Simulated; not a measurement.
# P8K8, a composed functional: a self-consistent calculation at fixed positions

Program: an electronic-structure code (development build), plane waves with its own PAW datasets. The cell matches entry 1528278 of the Crystallography Open Database, at 1.022 times its volume per atom.

## Input

Lengths are in Å, energies in eV and positions fractional. Keys for the starting density, mixing and convergence are left out.

```yaml
crystal:
  lattice:
    - [6.5469067, 0.0, 0.0]
    - [0.0, 6.05941395, 0.0]
    - [0.0, 0.0, 11.3694589]
  atoms:
    - { symbol: P, position: [0.34, 0.158, 0.282] }
    - { symbol: P, position: [0.16, 0.842, 0.782] }
    - { symbol: P, position: [0.84, 0.342, 0.718] }
    - { symbol: P, position: [0.66, 0.658, 0.218] }
    - { symbol: K, position: [0.403, 0.92, 0.036] }
    - { symbol: K, position: [0.097, 0.08, 0.536] }
    - { symbol: K, position: [0.903, 0.58, 0.964] }
    - { symbol: K, position: [0.597, 0.42, 0.464] }
    - { symbol: P, position: [0.428, 0.417, 0.15] }
    - { symbol: P, position: [0.072, 0.583, 0.65] }
    - { symbol: P, position: [0.928, 0.083, 0.85] }
    - { symbol: P, position: [0.572, 0.917, 0.35] }
    - { symbol: K, position: [0.141, 0.652, 0.334] }
    - { symbol: K, position: [0.359, 0.348, 0.834] }
    - { symbol: K, position: [0.641, 0.848, 0.666] }
    - { symbol: K, position: [0.859, 0.152, 0.166] }
kpoints:
  mp_grid: { grid: [3, 3, 2], shift: [0.5, 0.0, 0.0] }
magnetization:
  spin_polarized: false
scf:
  occupations: { method: fermi_dirac }
  lower_state_search: "off"
hamiltonian:
  pseudopotentials: { kind: paw }
  xc: { exchange: { pbe: 0.44, slater: 0.56 }, correlation: pbesol }
basis:
  ecutwfc: 420
```

## Result

- Free energy: -17920.2228 eV per cell, -1120.0139 eV per atom (its zero depends on the PAW datasets)
- Energy extrapolated to zero smearing: -17920.2208 eV per cell
- Valence electrons: 112
- k-points at the start of the run: 8
- Spin: not polarised

Electrons near each atom are the smooth valence density's integral over a sphere (radii in Å: P 1.39, K 1.40). The spheres may overlap, only waves up to 11 Å⁻¹ are summed, and the values aren't ionic charges.

| Atom | Electrons |
|---|---|
| P 1 | 4.60 |
| P 2 | 4.60 |
| P 3 | 4.60 |
| P 4 | 4.60 |
| K 5 | 7.86 |
| K 6 | 7.86 |
| K 7 | 7.86 |
| K 8 | 7.86 |
| P 9 | 4.57 |
| P 10 | 4.57 |
| P 11 | 4.57 |
| P 12 | 4.57 |
| K 13 | 7.85 |
| K 14 | 7.85 |
| K 15 | 7.85 |
| K 16 | 7.85 |

Long-wave Fourier components of the smooth valence density, as its integral over the cell times exp(-iG·r), in electrons:

| h k l | d, Å | Re | Im |
|---|---|---|---|
| 0 0 2 | 5.685 | -7.09 | 0.00 |
| 1 0 1 | 5.673 | 0.00 | 8.66 |
| 1 0 -1 | 5.673 | 0.00 | -8.66 |
| 0 1 1 | 5.347 | 0.00 | -0.23 |
| 0 1 -1 | 5.347 | 0.00 | -0.23 |
| 1 1 0 | 4.447 | 0.00 | -2.47 |
| 1 -1 0 | 4.447 | 0.00 | -2.47 |
| 1 0 2 | 4.292 | 10.0 | 0.00 |
| 1 0 -2 | 4.292 | -10.0 | 0.00 |
| 0 1 2 | 4.146 | 0.00 | -10.0 |
| 0 1 -2 | 4.146 | 0.00 | 10.0 |
| 1 1 1 | 4.141 | -6.94 | -4.97 |
| 1 1 -1 | 4.141 | -6.94 | 4.97 |
| 1 -1 1 | 4.141 | -6.94 | 4.97 |

This state isn't known to be the ground state.
